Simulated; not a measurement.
# ErO4P2, PBE: a self-consistent calculation at fixed positions

Program: an electronic-structure code (development build), plane waves with its own PAW datasets. The system is an isolated atom, molecule or cluster in a periodic box.

## Input

Lengths are in Å, energies in eV and positions fractional. Keys for the starting density, mixing and convergence are left out.

```yaml
crystal:
  lattice:
    - [16.866037, 0.0, 0.0]
    - [0.0, 16.866037, 0.0]
    - [0.0, 0.0, 16.866037]
  atoms:
    - { symbol: Er, position: [0.5, 0.5, 0.5], spin: 3 }
    - { symbol: O, position: [0.634084389, 0.5, 0.532934489] }
    - { symbol: O, position: [0.365915611, 0.5, 0.532934489] }
    - { symbol: O, position: [0.5, 0.634084389, 0.467065511] }
    - { symbol: O, position: [0.5, 0.365915611, 0.467065511] }
    - { symbol: P, position: [0.5, 0.706728937, 0.409520633] }
    - { symbol: P, position: [0.706728937, 0.5, 0.590479367] }
kpoints:
  mp_grid: { grid: [1, 1, 1], shift: [0.0, 0.0, 0.0] }
magnetization:
  spin_polarized: true
scf:
  occupations: { method: fermi_dirac, width: 0.0154 }
hamiltonian:
  pseudopotentials: { kind: paw }
  xc: pbe
basis:
  ecutwfc: 420
```

## Result

- Free energy: -15860.3427 eV per cell, -2265.7632 eV per atom (its zero depends on the PAW datasets)
- Energy extrapolated to zero smearing: -15860.3375 eV per cell
- Valence electrons: 56
- k-points at the start of the run: 1 (the crystal's symmetry wasn't imposed)
- Spin: collinear
- Total spin moment of the cell: about 2.0 μB

Electrons near each atom are the smooth valence density's integral over a sphere (radii in Å: Er 1.40, O 0.95, P 1.39). The spheres may overlap, only waves up to 11 Å⁻¹ are summed, and the values aren't ionic charges. The spin moments are the program's own, from other spheres that don't overlap.

| Atom | Electrons | Spin moment, μB |
|---|---|---|
| Er 1 | 19.82 | 2.62 |
| O 2 | 5.75 | -0.12 |
| O 3 | 5.29 | 0.95 |
| O 4 | 5.75 | -0.12 |
| O 5 | 5.29 | 0.95 |
| P 6 | 5.10 | -0.17 |
| P 7 | 5.10 | -0.17 |

Long-wave Fourier components of the smooth valence density, as its integral over the cell times exp(-iG·r), in electrons:

| h k l | d, Å | Re | Im |
|---|---|---|---|
| 0 0 1 | 16.866 | -53.1 | 0.00 |
| 0 1 0 | 16.866 | -47.4 | 4.34 |
| 1 0 0 | 16.866 | -47.4 | 4.34 |
| 0 1 1 | 11.926 | 47.6 | -6.13 |
| 0 1 -1 | 11.926 | 43.1 | -0.89 |
| 1 0 1 | 11.926 | 43.1 | -0.89 |
| 1 0 -1 | 11.926 | 47.6 | -6.13 |
| 1 1 0 | 11.926 | 39.3 | -8.39 |
| 1 -1 0 | 11.926 | 39.3 | 0.00 |
| 1 1 1 | 9.738 | -38.0 | 6.80 |
| 1 1 -1 | 9.738 | -38.0 | 6.80 |
| 1 -1 1 | 9.738 | -33.6 | 0.00 |
| 1 -1 -1 | 9.738 | -42.4 | 0.00 |
| 0 0 2 | 8.433 | 45.5 | 0.00 |

This state isn't known to be the ground state.
